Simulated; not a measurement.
# Co5La, a composed functional: a self-consistent calculation at fixed positions

Program: an electronic-structure code (development build), plane waves with its own PAW datasets. The cell is a known structure type with other elements put in, then strained and with its atoms displaced. It was generated, and needn't be a real material.

## Input

Lengths are in Å, energies in eV and positions fractional. Keys for the starting density, mixing and convergence are left out.

```yaml
crystal:
  lattice:
    - [2.577606, 4.467083, 0.002706]
    - [-2.568246, 4.461679, -0.002525]
    - [0.004157, 8.3e-05, 4.079925]
  atoms:
    - { symbol: Co, position: [0.293572, 0.368532, 0.015637] }
    - { symbol: Co, position: [0.68694, 0.651332, 0.006914] }
    - { symbol: Co, position: [0.498638, 0.460698, 0.528358] }
    - { symbol: Co, position: [0.513927, 0.987399, 0.481074] }
    - { symbol: Co, position: [0.990007, 0.509673, 0.505784] }
    - { symbol: La, position: [0.964723, 0.011038, 0.96584] }
kpoints:
  mp_grid: { grid: [4, 4, 5], shift: [0.5, 0.5, 0.0] }
magnetization:
  spin_polarized: false
scf:
  occupations: { method: cold, width: 0.0358 }
  lower_state_search: "off"
hamiltonian:
  pseudopotentials: { kind: paw }
  xc:
    exchange: { pbe: { weight: 1.0, kappa: 0.631, mu: 0.22 } }
    correlation: pbesol
basis:
  ecutwfc: 420
```

## Result

- Free energy: -31898.3768 eV per cell, -5316.3961 eV per atom (its zero depends on the PAW datasets)
- Energy extrapolated to zero smearing: -31898.3760 eV per cell
- Valence electrons: 96
- k-points at the start of the run: 40
- Spin: not polarised

Electrons near each atom are the smooth valence density's integral over a sphere (radii in Å: Co 1.39, La 1.40). The spheres may overlap, only waves up to 11 Å⁻¹ are summed, and the values aren't ionic charges.

| Atom | Electrons |
|---|---|
| Co 1 | 16.70 |
| Co 2 | 16.66 |
| Co 3 | 16.68 |
| Co 4 | 16.61 |
| Co 5 | 16.73 |
| La 6 | 8.32 |

Long-wave Fourier components of the smooth valence density, as its integral over the cell times exp(-iG·r), in electrons:

| h k l | d, Å | Re | Im |
|---|---|---|---|
| 1 1 0 | 4.464 | -24.0 | 4.87 |
| 1 0 0 | 4.463 | -17.8 | 2.99 |
| 0 1 0 | 4.454 | -26.1 | -0.85 |
| 0 0 1 | 4.080 | -8.00 | 0.65 |
| 1 0 1 | 3.014 | 7.16 | -0.27 |
| 1 1 1 | 3.012 | 3.69 | 2.35 |
| 1 1 -1 | 3.012 | 3.89 | -7.67 |
| 0 1 -1 | 3.011 | -0.02 | 4.14 |
| 1 0 -1 | 3.008 | 8.68 | -2.47 |
| 0 1 1 | 3.006 | 0.45 | -0.07 |
| 2 1 0 | 2.579 | 14.0 | -2.49 |
| 1 2 0 | 2.574 | 15.6 | -8.30 |
| 1 -1 0 | 2.573 | 12.6 | 1.28 |
| 2 2 0 | 2.232 | 22.5 | 5.64 |

This state isn't known to be the ground state.
